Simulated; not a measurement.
# ScAu2Al, a composed functional: a self-consistent calculation at fixed positions

Program: an electronic-structure code (development build), plane waves with its own PAW datasets. The cell is a known structure type with other elements put in, at an estimated volume. It was generated, and needn't be a real material.

## Input

Lengths are in Å, energies in eV and positions fractional. Keys for the starting density, mixing and convergence are left out.

```yaml
crystal:
  lattice:
    - [0.0, 3.160441, 3.160441]
    - [3.160441, 0.0, 3.160441]
    - [3.160441, 3.160441, 0.0]
  atoms:
    - { symbol: Sc, position: [0.5, 0.5, 0.5] }
    - { symbol: Au, position: [0.25, 0.25, 0.25] }
    - { symbol: Au, position: [0.75, 0.75, 0.75] }
    - { symbol: Al, position: [0.0, 0.0, 0.0] }
kpoints:
  mp_grid: { grid: [3, 3, 3], shift: [0, 0, 0] }
magnetization:
  spin_polarized: false
scf:
  occupations: { method: cold, width: 0.013 }
hamiltonian:
  pseudopotentials: { kind: paw }
  xc: { preset: r2scan0, exx: 0.218 }
basis:
  ecutwfc: 500
```

## Result

The hybrid ran on the mesh above. Its free energy and density were then corrected to a 5×5×5 mesh, by adding the change that an r2SCAN run showed between the two meshes.

- Free energy: -29004.6515 eV per cell, -7251.1629 eV per atom (its zero depends on the PAW datasets)
- Valence electrons: 52
- k-points at the start of the run: 4
- Spin: not polarised

Electrons near each atom are the smooth valence density's integral over a sphere (radii in Å: Sc 1.40, Au 1.40, Al 1.40). The spheres may overlap, only waves up to 11 Å⁻¹ are summed, and the values aren't ionic charges.

| Atom | Electrons |
|---|---|
| Sc 1 | 9.79 |
| Au 2 | 18.19 |
| Au 3 | 18.19 |
| Al 4 | 2.23 |

Long-wave Fourier components of the smooth valence density, as its integral over the cell times exp(-iG·r), in electrons:

| h k l | d, Å | Re | Im |
|---|---|---|---|
| 0 0 1 | 3.649 | -6.36 | 0.00 |
| 0 1 0 | 3.649 | -6.36 | 0.00 |
| 1 0 0 | 3.649 | -6.36 | 0.00 |
| 1 1 1 | 3.649 | -6.36 | 0.00 |
| 0 1 1 | 3.160 | -17.4 | 0.00 |
| 1 0 1 | 3.160 | -17.4 | 0.00 |
| 1 1 0 | 3.160 | -17.4 | 0.00 |
| 0 1 -1 | 2.235 | 21.3 | 0.00 |
| 1 0 -1 | 2.235 | 21.3 | 0.00 |
| 1 1 2 | 2.235 | 21.3 | 0.00 |
| 1 2 1 | 2.235 | 21.3 | 0.00 |
| 1 -1 0 | 2.235 | 21.3 | 0.00 |
| 2 1 1 | 2.235 | 21.3 | 0.00 |
| 0 1 2 | 1.906 | -3.93 | 0.00 |

This state isn't known to be the ground state.
